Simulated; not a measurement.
# BiBrZnAgF3, a composed functional: a self-consistent calculation at fixed positions

Program: an electronic-structure code (development build), plane waves with its own PAW datasets. The cell is a stack of two films. It was generated, and needn't be a real material.

## Input

Lengths are in Å, energies in eV and positions fractional. Keys for the starting density, mixing and convergence are left out.

```yaml
crystal:
  lattice:
    - [3.87114, 0.021781, 0.056075]
    - [-0.021781, -3.923492, -0.004064]
    - [0.125882, 0.009123, 8.660779]
  atoms:
    - { symbol: Bi, position: [0.962202, 0.19265, 0.121839] }
    - { symbol: Br, position: [0.417844, 0.717589, 0.332561] }
    - { symbol: Zn, position: [0.757842, 0.706198, 0.848278] }
    - { symbol: Ag, position: [0.286609, 0.193968, 0.631507] }
    - { symbol: F, position: [0.772958, 0.709077, 0.637655] }
    - { symbol: F, position: [0.76568, 0.184945, 0.830826] }
    - { symbol: F, position: [0.248251, 0.675343, 0.852451] }
kpoints:
  mp_grid: { grid: [5, 5, 2], shift: [0.0, 0.5, 0.0] }
magnetization:
  spin_polarized: false
scf:
  occupations: { method: fermi_dirac }
  lower_state_search: "off"
hamiltonian:
  pseudopotentials: { kind: paw }
  xc: { exchange: r2scan, correlation: pbe }
basis:
  ecutwfc: 500
```

## Result

- Free energy: -28559.4000 eV per cell, -4079.9143 eV per atom (its zero depends on the PAW datasets)
- Energy extrapolated to zero smearing: -28559.3714 eV per cell
- Valence electrons: 74
- k-points at the start of the run: 26
- Spin: not polarised

Electrons near each atom are the smooth valence density's integral over a sphere (radii in Å: Bi 1.40, Br 1.40, Zn 1.40, Ag 1.40, F 0.96). The spheres may overlap, only waves up to 11 Å⁻¹ are summed, and the values aren't ionic charges.

| Atom | Electrons |
|---|---|
| Bi 1 | 12.51 |
| Br 2 | 6.03 |
| Zn 3 | 12.23 |
| Ag 4 | 17.71 |
| F 5 | 6.76 |
| F 6 | 6.79 |
| F 7 | 6.78 |

Long-wave Fourier components of the smooth valence density, as its integral over the cell times exp(-iG·r), in electrons:

| h k l | d, Å | Re | Im |
|---|---|---|---|
| 0 0 1 | 8.658 | 3.98 | 24.2 |
| 0 0 2 | 4.329 | -12.4 | -7.65 |
| 0 1 0 | 3.923 | 3.20 | -3.88 |
| 1 0 0 | 3.870 | 4.52 | 1.38 |
| 0 1 -1 | 3.576 | 2.46 | 4.09 |
| 1 0 1 | 3.572 | 7.92 | 8.42 |
| 0 1 1 | 3.571 | -5.47 | 1.61 |
| 1 0 -1 | 3.495 | 12.4 | 16.4 |
| 1 0 2 | 2.928 | -9.74 | -9.62 |
| 0 1 -2 | 2.910 | 24.2 | 5.83 |
| 0 1 2 | 2.904 | -23.1 | -11.5 |
| 0 0 3 | 2.886 | -6.39 | 8.69 |
| 1 0 -2 | 2.844 | 12.0 | 3.14 |
| 1 -1 0 | 2.771 | 13.3 | 2.91 |

This state isn't known to be the ground state.
